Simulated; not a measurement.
# La2Pd4Si4, a composed functional: a self-consistent calculation at fixed positions

Program: an electronic-structure code (development build), plane waves with its own PAW datasets. The cell is strained, with displaced atoms. It was generated, and needn't be a real material.

## Input

Lengths are in Å, energies in eV and positions fractional. Keys for the starting density, mixing and convergence are left out.

```yaml
crystal:
  lattice:
    - [-2.076573, 2.091136, 4.808027]
    - [4.175864, -0.039715, 0.027073]
    - [1.997143, 6.28713, -4.848421]
  atoms:
    - { symbol: La, position: [0.98353, 0.052135, 0.994721] }
    - { symbol: La, position: [0.559228, 0.996794, 0.553096] }
    - { symbol: Pd, position: [0.117784, 0.264469, 0.624785] }
    - { symbol: Pd, position: [0.627603, 0.172516, 0.103936] }
    - { symbol: Pd, position: [0.313038, 0.741326, 0.879044] }
    - { symbol: Pd, position: [0.816817, 0.740298, 0.390483] }
    - { symbol: Si, position: [0.062795, 0.380708, 0.302893] }
    - { symbol: Si, position: [0.570346, 0.337699, 0.776286] }
    - { symbol: Si, position: [0.422272, 0.584181, 0.170348] }
    - { symbol: Si, position: [0.990465, 0.679716, 0.671186] }
kpoints:
  mp_grid: { grid: [4, 5, 3], shift: [0.5, 0.5, 0.0] }
magnetization:
  spin_polarized: false
scf:
  occupations: { method: fermi_dirac }
  lower_state_search: "off"
hamiltonian:
  pseudopotentials: { kind: paw }
  xc:
    exchange: { pbe: { weight: 1.0, kappa: 1.197, mu: 0.1004 } }
    correlation: pbe
basis:
  ecutwfc: 420
```

## Result

- Free energy: -42242.5466 eV per cell, -4224.2547 eV per atom (its zero depends on the PAW datasets)
- Energy extrapolated to zero smearing: -42242.4661 eV per cell
- Valence electrons: 110
- k-points at the start of the run: 30
- Spin: not polarised

Electrons near each atom are the smooth valence density's integral over a sphere (radii in Å: La 1.40, Pd 1.40, Si 1.40). The spheres may overlap, only waves up to 11 Å⁻¹ are summed, and the values aren't ionic charges.

| Atom | Electrons |
|---|---|
| La 1 | 8.40 |
| La 2 | 8.49 |
| Pd 3 | 17.85 |
| Pd 4 | 17.66 |
| Pd 5 | 17.91 |
| Pd 6 | 17.68 |
| Si 7 | 3.45 |
| Si 8 | 3.75 |
| Si 9 | 3.90 |
| Si 10 | 4.79 |

Long-wave Fourier components of the smooth valence density, as the integral over the cell of the density times exp(-iG·r), in electrons:

| h k l | d, Å | Re | Im |
|---|---|---|---|
| 0 0 1 | 7.713 | 0.62 | 6.07 |
| 1 0 0 | 5.083 | 1.78 | 3.12 |
| 1 0 -1 | 4.831 | -42.9 | -10.9 |
| 0 0 2 | 3.856 | 12.0 | -4.44 |
| 0 1 0 | 3.851 | 10.1 | -0.40 |
| 1 0 1 | 3.830 | 11.5 | -2.04 |
| 1 -1 -1 | 3.815 | -10.6 | 4.03 |
| 1 -1 0 | 3.685 | -5.33 | 10.7 |
| 0 1 1 | 3.647 | 7.06 | -4.40 |
| 1 0 -2 | 3.522 | -1.48 | 3.38 |
| 0 1 -1 | 3.273 | 4.21 | -0.40 |
| 1 -1 -2 | 3.204 | -7.72 | -4.06 |
| 1 -1 1 | 2.985 | -34.0 | -4.05 |
| 0 1 2 | 2.929 | -32.1 | -7.51 |

This state isn't known to be the ground state.
